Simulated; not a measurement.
# U2O4, LDA: a self-consistent calculation at fixed positions

Program: an electronic-structure code (development build), plane waves with its own PAW datasets. The cell is a known structure type with other elements put in, at an estimated volume. It was generated, and needn't be a real material.

## Input

Lengths are in Å, energies in eV and positions fractional. Keys for the starting density, mixing and convergence are left out.

```yaml
crystal:
  lattice:
    - [2.7597017, 2.7597017, 0.0]
    - [-2.7597017, 2.7597017, 0.0]
    - [0.0, 0.0, 5.51940339]
  atoms:
    - { symbol: U, position: [0.0, 0.0, 0.0], spin: 2.0 }
    - { symbol: U, position: [0.5, 0.5, 0.5], spin: 2.0 }
    - { symbol: O, position: [0.5, 0.0, 0.25] }
    - { symbol: O, position: [0.0, 0.5, 0.75] }
    - { symbol: O, position: [0.5, 0.0, 0.75] }
    - { symbol: O, position: [0.0, 0.5, 0.25] }
kpoints:
  mp_grid: { grid: [5, 5, 3], shift: [0.0, 0.0, 0.5] }
magnetization:
  spin_polarized: true
scf:
  occupations: { method: fermi_dirac, width: 0.034 }
hamiltonian:
  pseudopotentials: { kind: paw }
  xc: lda
basis:
  ecutwfc: 420
```

## Result

- Free energy: -29657.4900 eV per cell, -4942.9150 eV per atom (its zero depends on the PAW datasets)
- Energy extrapolated to zero smearing: -29657.4664 eV per cell
- Valence electrons: 52
- k-points at the start of the run: 12
- Spin: collinear
- Total spin moment of the cell: about 4.0 μB

Electrons near each atom are the smooth valence density's integral over a sphere (radii in Å: U 1.40, O 0.95). The spheres may overlap, only waves up to 11 Å⁻¹ are summed, and the values aren't ionic charges. The spin moments are the program's own, from other spheres that don't overlap.

| Atom | Electrons | Spin moment, μB |
|---|---|---|
| U 1 | 10.90 | 1.69 |
| U 2 | 10.90 | 1.69 |
| O 3 | 5.67 | -0.04 |
| O 4 | 5.67 | -0.04 |
| O 5 | 5.67 | -0.04 |
| O 6 | 5.67 | -0.04 |

Long-wave Fourier components of the smooth valence density, as the integral over the cell of the density times exp(-iG·r), in electrons:

| h k l | d, Å | Re | Im |
|---|---|---|---|
| 0 1 1 | 3.187 | 12.1 | 0.00 |
| 0 1 -1 | 3.187 | 12.1 | 0.00 |
| 1 0 1 | 3.187 | 12.1 | 0.00 |
| 1 0 -1 | 3.187 | 12.1 | 0.00 |
| 1 1 0 | 2.760 | -7.47 | 0.00 |
| 1 -1 0 | 2.760 | -7.47 | 0.00 |
| 0 0 2 | 2.760 | -7.48 | 0.00 |
| 0 2 0 | 1.951 | 15.4 | 0.00 |
| 2 0 0 | 1.951 | 15.4 | 0.00 |
| 1 1 2 | 1.951 | 15.4 | 0.00 |
| 1 1 -2 | 1.951 | 15.4 | 0.00 |
| 1 -1 2 | 1.951 | 15.4 | 0.00 |
| 1 -1 -2 | 1.951 | 15.4 | 0.00 |
| 1 2 1 | 1.664 | 1.66 | 0.00 |

This state isn't known to be the ground state. An open f shell has many self-consistent states, and a run often ends in a higher one.
